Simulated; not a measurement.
# Tl2Ga2Se4, r2SCAN: a self-consistent calculation at fixed positions

Program: an electronic-structure code (development build), plane waves with its own PAW datasets. The cell is strained, with displaced atoms. It was generated, and needn't be a real material.

## Input

Lengths are in Å, energies in eV and positions fractional. Keys for the starting density, mixing and convergence are left out.

```yaml
crystal:
  lattice:
    - [0.01859, -0.062494, 6.248006]
    - [3.911052, -3.931855, 3.174881]
    - [3.937463, 3.976856, -3.151552]
  atoms:
    - { symbol: Tl, position: [0.252732, 0.015655, 0.001142] }
    - { symbol: Tl, position: [0.725788, 0.022724, 0.998299] }
    - { symbol: Ga, position: [0.761118, 0.497861, 0.529063] }
    - { symbol: Ga, position: [0.292584, 0.512803, 0.519921] }
    - { symbol: Se, position: [0.712434, 0.52959, 0.815805] }
    - { symbol: Se, position: [0.19738, 0.176778, 0.544457] }
    - { symbol: Se, position: [0.39833, 0.482012, 0.19891] }
    - { symbol: Se, position: [0.876987, 0.794672, 0.511233] }
kpoints:
  mp_grid: { grid: [4, 3, 3], shift: [0.0, 0.5, 0.5] }
magnetization:
  spin_polarized: false
scf:
  occupations: { method: fermi_dirac }
  lower_state_search: "off"
hamiltonian:
  pseudopotentials: { kind: paw }
  xc: r2scan
basis:
  ecutwfc: 500
```

## Result

- Free energy: -52413.0847 eV per cell, -6551.6356 eV per atom (its zero depends on the PAW datasets)
- Energy extrapolated to zero smearing: -52413.0834 eV per cell
- Valence electrons: 116
- k-points at the start of the run: 19
- Spin: not polarised

Electrons near each atom are the smooth valence density's integral over a sphere (radii in Å: Tl 1.40, Ga 1.40, Se 1.40). The spheres may overlap, only waves up to 11 Å⁻¹ are summed, and the values aren't ionic charges.

| Atom | Electrons |
|---|---|
| Tl 1 | 11.20 |
| Tl 2 | 11.24 |
| Ga 3 | 13.01 |
| Ga 4 | 12.22 |
| Se 5 | 15.56 |
| Se 6 | 15.11 |
| Se 7 | 15.23 |
| Se 8 | 15.20 |

Long-wave Fourier components of the smooth valence density, as its integral over the cell times exp(-iG·r), in electrons:

| h k l | d, Å | Re | Im |
|---|---|---|---|
| 0 0 1 | 5.580 | -19.1 | 7.91 |
| 0 1 0 | 5.516 | -19.6 | 0.18 |
| 1 1 -1 | 4.935 | -8.93 | 7.06 |
| 1 1 0 | 4.902 | -3.53 | -2.55 |
| 1 0 -1 | 4.873 | -0.48 | -3.88 |
| 1 0 0 | 4.840 | -3.68 | 2.01 |
| 0 1 1 | 3.924 | 18.4 | -4.29 |
| 0 1 -1 | 3.922 | 20.9 | -2.69 |
| 2 1 -1 | 3.123 | 7.62 | -14.9 |
| 1 1 -2 | 3.090 | -25.6 | 4.43 |
| 1 2 -1 | 3.075 | 41.8 | -4.05 |
| 1 0 -2 | 3.075 | 32.4 | -4.07 |
| 1 2 0 | 3.068 | -31.0 | 4.71 |
| 1 1 1 | 3.066 | 31.3 | -13.1 |

This state isn't known to be the ground state.
